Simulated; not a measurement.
# MnBa2TeO6, a composed functional: a self-consistent calculation at fixed positions

Program: an electronic-structure code (development build), plane waves with its own PAW datasets. The cell is strained, with displaced atoms. It was generated, and needn't be a real material.

## Input

Lengths are in Å, energies in eV and positions fractional. Keys for the starting density, mixing and convergence are left out.

```yaml
crystal:
  lattice:
    - [2.884128, 1.714825, 4.683272]
    - [-2.988253, 1.687734, 4.756637]
    - [-0.075523, -3.256514, 4.6683]
  atoms:
    - { symbol: Mn, position: [0.99873, 0.017126, 0.001848] }
    - { symbol: Ba, position: [0.236997, 0.250114, 0.250193] }
    - { symbol: Ba, position: [0.72372, 0.718058, 0.772311] }
    - { symbol: Te, position: [0.542777, 0.516329, 0.473797] }
    - { symbol: O, position: [0.743803, 0.702644, 0.27023] }
    - { symbol: O, position: [0.265239, 0.73668, 0.721736] }
    - { symbol: O, position: [0.747186, 0.231983, 0.750538] }
    - { symbol: O, position: [0.683283, 0.271229, 0.264249] }
    - { symbol: O, position: [0.279292, 0.283981, 0.732307] }
    - { symbol: O, position: [0.288391, 0.761907, 0.2337] }
kpoints:
  mp_grid: { grid: [4, 4, 4], shift: [0.5, 0.5, 0.5] }
magnetization:
  spin_polarized: false
scf:
  occupations: { method: fermi_dirac }
  lower_state_search: "off"
hamiltonian:
  pseudopotentials: { kind: paw }
  xc: { exchange: slater, correlation: none }
basis:
  ecutwfc: 420
```

## Result

- Free energy: -24977.5515 eV per cell, -2497.7551 eV per atom (its zero depends on the PAW datasets)
- Energy extrapolated to zero smearing: -24977.3759 eV per cell
- Valence electrons: 87
- k-points at the start of the run: 32
- Spin: not polarised

Electrons near each atom are the smooth valence density's integral over a sphere (radii in Å: Mn 1.40, Ba 1.40, Te 1.40, O 0.95). The spheres may overlap, only waves up to 11 Å⁻¹ are summed, and the values aren't ionic charges.

| Atom | Electrons |
|---|---|
| Mn 1 | 14.30 |
| Ba 2 | 7.39 |
| Ba 3 | 7.41 |
| Te 4 | 16.13 |
| O 5 | 6.03 |
| O 6 | 5.64 |
| O 7 | 5.66 |
| O 8 | 5.66 |
| O 9 | 5.59 |
| O 10 | 5.66 |

Long-wave Fourier components of the smooth valence density, as the integral over the cell of the density times exp(-iG·r), in electrons:

| h k l | d, Å | Re | Im |
|---|---|---|---|
| 0 1 0 | 4.787 | -3.77 | -0.34 |
| 1 0 0 | 4.757 | -5.02 | 2.91 |
| 1 1 1 | 4.701 | -2.86 | 1.33 |
| 0 0 1 | 4.646 | -0.71 | -2.10 |
| 0 1 1 | 4.140 | 23.0 | -0.19 |
| 1 1 0 | 4.096 | 22.6 | -6.89 |
| 1 0 1 | 4.034 | 22.5 | 0.14 |
| 1 -1 0 | 2.935 | 17.3 | -1.52 |
| 1 2 1 | 2.932 | 16.7 | -4.98 |
| 1 0 -1 | 2.892 | 16.2 | -4.09 |
| 2 1 1 | 2.880 | 15.4 | 1.61 |
| 0 1 -1 | 2.868 | 16.5 | -3.01 |
| 1 1 2 | 2.845 | 16.4 | -3.48 |
| 0 2 1 | 2.519 | 2.48 | -1.77 |

This state isn't known to be the ground state. Spin polarisation was switched off, and a magnetic state may lie much lower.
